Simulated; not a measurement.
# SeSb4Ag2Cs2, HSE06: a self-consistent calculation at fixed positions

Program: an electronic-structure code (development build), plane waves with its own PAW datasets. The cell is a known structure type with other elements put in, at an estimated volume. It was generated, and needn't be a real material.

## Input

Lengths are in Å, energies in eV and positions fractional. Keys for the starting density, mixing and convergence are left out.

```yaml
crystal:
  lattice:
    - [6.505841, 0.0, 0.0]
    - [3.252921, -7.579485, 0.0]
    - [0.0, 0.0, -6.515838]
  atoms:
    - { symbol: Se, position: [0.0, 0.0, 0.0] }
    - { symbol: Sb, position: [0.13618, 0.21242, 0.24098] }
    - { symbol: Sb, position: [0.86382, 0.78758, 0.24098] }
    - { symbol: Sb, position: [0.3486, 0.78758, 0.75902] }
    - { symbol: Sb, position: [0.6514, 0.21242, 0.75902] }
    - { symbol: Ag, position: [0.0, 0.0, 0.5] }
    - { symbol: Ag, position: [0.5, 0.0, 0.0] }
    - { symbol: Cs, position: [0.5, 0.5, 0.2603] }
    - { symbol: Cs, position: [0.0, 0.5, 0.7397] }
kpoints:
  mp_grid: { grid: [2, 1, 2], shift: [0, 0, 0] }
magnetization:
  spin_polarized: false
scf:
  occupations: { method: fermi_dirac }
hamiltonian:
  pseudopotentials: { kind: paw }
  xc: hse06
basis:
  ecutwfc: 420
```

## Result

The hybrid ran on the mesh above. Its free energy and density were then corrected to a 3×3×3 mesh, by adding the change that a PBE run showed between the two meshes.

- Free energy: -57963.4645 eV per cell, -6440.3849 eV per atom (its zero depends on the PAW datasets)
- Valence electrons: 132
- k-points at the start of the run: 4
- Spin: not polarised

Electrons near each atom are the smooth valence density's integral over a sphere (radii in Å: Se 1.40, Sb 1.40, Ag 1.40, Cs 1.40). The spheres may overlap, only waves up to 11 Å⁻¹ are summed, and the values aren't ionic charges.

| Atom | Electrons |
|---|---|
| Se 1 | 14.91 |
| Sb 2 | 13.01 |
| Sb 3 | 13.01 |
| Sb 4 | 13.00 |
| Sb 5 | 13.00 |
| Ag 6 | 18.09 |
| Ag 7 | 18.10 |
| Cs 8 | 6.69 |
| Cs 9 | 6.69 |

Long-wave Fourier components of the smooth valence density, as its integral over the cell times exp(-iG·r), in electrons:

| h k l | d, Å | Re | Im |
|---|---|---|---|
| 0 1 0 | 7.580 | 48.4 | 0.00 |
| 0 0 1 | 6.516 | 16.6 | 0.00 |
| 1 0 0 | 5.979 | 16.1 | 0.00 |
| 1 1 0 | 5.979 | 16.1 | 0.00 |
| 0 1 1 | 4.941 | 14.7 | -0.01 |
| 0 1 -1 | 4.941 | 14.7 | 0.01 |
| 1 0 1 | 4.405 | -18.0 | -17.9 |
| 1 0 -1 | 4.405 | -18.0 | 17.9 |
| 1 1 1 | 4.405 | -18.0 | 17.9 |
| 1 1 -1 | 4.405 | -18.0 | -17.9 |
| 1 -1 0 | 3.991 | 11.4 | 0.00 |
| 1 2 0 | 3.991 | 11.4 | 0.00 |
| 0 2 0 | 3.790 | 12.7 | 0.00 |
| 1 -1 1 | 3.403 | -15.7 | -42.6 |

This state isn't known to be the ground state.
